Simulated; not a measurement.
# CdGe2, PBE: a self-consistent calculation at fixed positions

Program: an electronic-structure code (development build), plane waves with its own PAW datasets. The system is an isolated atom, molecule or cluster in a periodic box.

## Input

Lengths are in Å, energies in eV and positions fractional. Keys for the starting density, mixing and convergence are left out.

```yaml
crystal:
  lattice:
    - [11.818626, 0.0, 0.0]
    - [0.0, 11.818626, 0.0]
    - [0.0, 0.0, 11.818626]
  atoms:
    - { symbol: Cd, position: [0.5, 0.5, 0.5] }
    - { symbol: Ge, position: [0.304300923, 0.5, 0.640751411] }
    - { symbol: Ge, position: [0.5, 0.304300923, 0.359248589] }
kpoints:
  mp_grid: { grid: [1, 1, 1], shift: [0.0, 0.0, 0.0] }
magnetization:
  spin_polarized: false
scf:
  occupations: { method: fermi_dirac }
  lower_state_search: "off"
hamiltonian:
  pseudopotentials: { kind: paw }
  xc: pbe
basis:
  ecutwfc: 420
```

## Result

- Free energy: -16837.6673 eV per cell, -5612.5558 eV per atom (its zero depends on the PAW datasets)
- Energy extrapolated to zero smearing: -16837.4639 eV per cell
- Valence electrons: 48
- k-points at the start of the run: 1
- Spin: not polarised

Electrons near each atom are the smooth valence density's integral over a sphere (radii in Å: Cd 1.40, Ge 1.40). The spheres may overlap, only waves up to 11 Å⁻¹ are summed, and the values aren't ionic charges.

| Atom | Electrons |
|---|---|
| Cd 1 | 18.60 |
| Ge 2 | 12.36 |
| Ge 3 | 12.36 |

Long-wave Fourier components of the smooth valence density, as its integral over the cell times exp(-iG·r), in electrons:

| h k l | d, Å | Re | Im |
|---|---|---|---|
| 0 0 1 | 11.819 | -36.6 | 0.00 |
| 0 1 0 | 11.819 | -37.5 | -12.8 |
| 1 0 0 | 11.819 | -37.5 | -12.8 |
| 0 1 1 | 8.357 | 20.4 | 1.14 |
| 0 1 -1 | 8.357 | 39.5 | 14.6 |
| 1 0 1 | 8.357 | 39.5 | 14.6 |
| 1 0 -1 | 8.357 | 20.4 | 1.14 |
| 1 1 0 | 8.357 | 27.6 | 24.7 |
| 1 -1 0 | 8.357 | 27.6 | 0.00 |
| 1 1 1 | 6.824 | -23.7 | -15.2 |
| 1 1 -1 | 6.824 | -23.7 | -15.2 |
| 1 -1 1 | 6.824 | -42.3 | 0.00 |
| 1 -1 -1 | 6.824 | -5.11 | 0.00 |
| 0 0 2 | 5.909 | 12.9 | 0.00 |

This state isn't known to be the ground state.
